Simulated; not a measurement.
# V2N6Ca6, r2SCAN: a self-consistent calculation at fixed positions

Program: an electronic-structure code (development build), plane waves with its own PAW datasets. The cell is strained, with displaced atoms. It was generated, and needn't be a real material.

## Input

Lengths are in Å, energies in eV and positions fractional. Keys for the starting density, mixing and convergence are left out.

```yaml
crystal:
  lattice:
    - [4.367834, 5.305006, 0.051935]
    - [4.38053, -5.315456, -0.002581]
    - [-0.029252, -0.026596, -5.223064]
  atoms:
    - { symbol: V, position: [0.290876, 0.696699, 0.759091] }
    - { symbol: V, position: [0.702456, 0.299503, 0.244561] }
    - { symbol: "N", position: [0.125676, 0.866294, 0.734393] }
    - { symbol: "N", position: [0.874362, 0.131106, 0.24072] }
    - { symbol: "N", position: [0.185413, 0.42935, 0.749326] }
    - { symbol: "N", position: [0.820027, 0.561572, 0.251159] }
    - { symbol: "N", position: [0.43515, 0.187249, 0.247065] }
    - { symbol: "N", position: [0.569862, 0.820492, 0.75156] }
    - { symbol: Ca, position: [0.108095, 0.88779, 0.245086] }
    - { symbol: Ca, position: [0.882658, 0.106635, 0.758654] }
    - { symbol: Ca, position: [0.597592, 0.827345, 0.252996] }
    - { symbol: Ca, position: [0.40591, 0.166719, 0.755519] }
    - { symbol: Ca, position: [0.836306, 0.602066, 0.758514] }
    - { symbol: Ca, position: [0.169621, 0.401406, 0.25598] }
kpoints:
  mp_grid: { grid: [3, 3, 4], shift: [0.0, 0.0, 0.0] }
magnetization:
  spin_polarized: false
scf:
  occupations: { method: cold, width: 0.013 }
  lower_state_search: "off"
hamiltonian:
  pseudopotentials: { kind: paw }
  xc: r2scan
basis:
  ecutwfc: 500
```

## Result

- Free energy: -19089.9318 eV per cell, -1363.5666 eV per atom (its zero depends on the PAW datasets)
- Energy extrapolated to zero smearing: -19089.9318 eV per cell
- Valence electrons: 116
- k-points at the start of the run: 19
- Spin: not polarised

Electrons near each atom are the smooth valence density's integral over a sphere (radii in Å: V 1.40, N 1.02, Ca 1.40). The spheres may overlap, only waves up to 11 Å⁻¹ are summed, and the values aren't ionic charges.

| Atom | Electrons |
|---|---|
| V 1 | 13.17 |
| V 2 | 13.29 |
| N 3 | 4.93 |
| N 4 | 4.90 |
| N 5 | 4.80 |
| N 6 | 4.82 |
| N 7 | 4.80 |
| N 8 | 4.75 |
| Ca 9 | 8.46 |
| Ca 10 | 8.47 |
| Ca 11 | 8.45 |
| Ca 12 | 8.45 |
| Ca 13 | 8.48 |
| Ca 14 | 8.47 |

Long-wave Fourier components of the smooth valence density, as its integral over the cell times exp(-iG·r), in electrons:

| h k l | d, Å | Re | Im |
|---|---|---|---|
| 0 1 0 | 6.760 | 1.79 | 0.14 |
| 1 0 0 | 6.744 | 2.93 | 0.33 |
| 1 -1 0 | 5.310 | -12.8 | -0.17 |
| 0 0 1 | 5.223 | 1.84 | -0.04 |
| 1 1 0 | 4.374 | 4.37 | 1.91 |
| 1 0 -1 | 4.160 | -16.3 | 0.52 |
| 0 1 -1 | 4.137 | 16.8 | -0.84 |
| 0 1 1 | 4.129 | -16.6 | 0.12 |
| 1 0 1 | 4.099 | 16.0 | 0.83 |
| 1 -1 -1 | 3.743 | 4.99 | 0.44 |
| 1 -1 1 | 3.704 | -6.24 | -0.54 |
| 0 2 0 | 3.380 | -15.5 | -0.05 |
| 1 1 -1 | 3.372 | 2.92 | 0.50 |
| 2 0 0 | 3.372 | -15.2 | -0.40 |

This state isn't known to be the ground state.
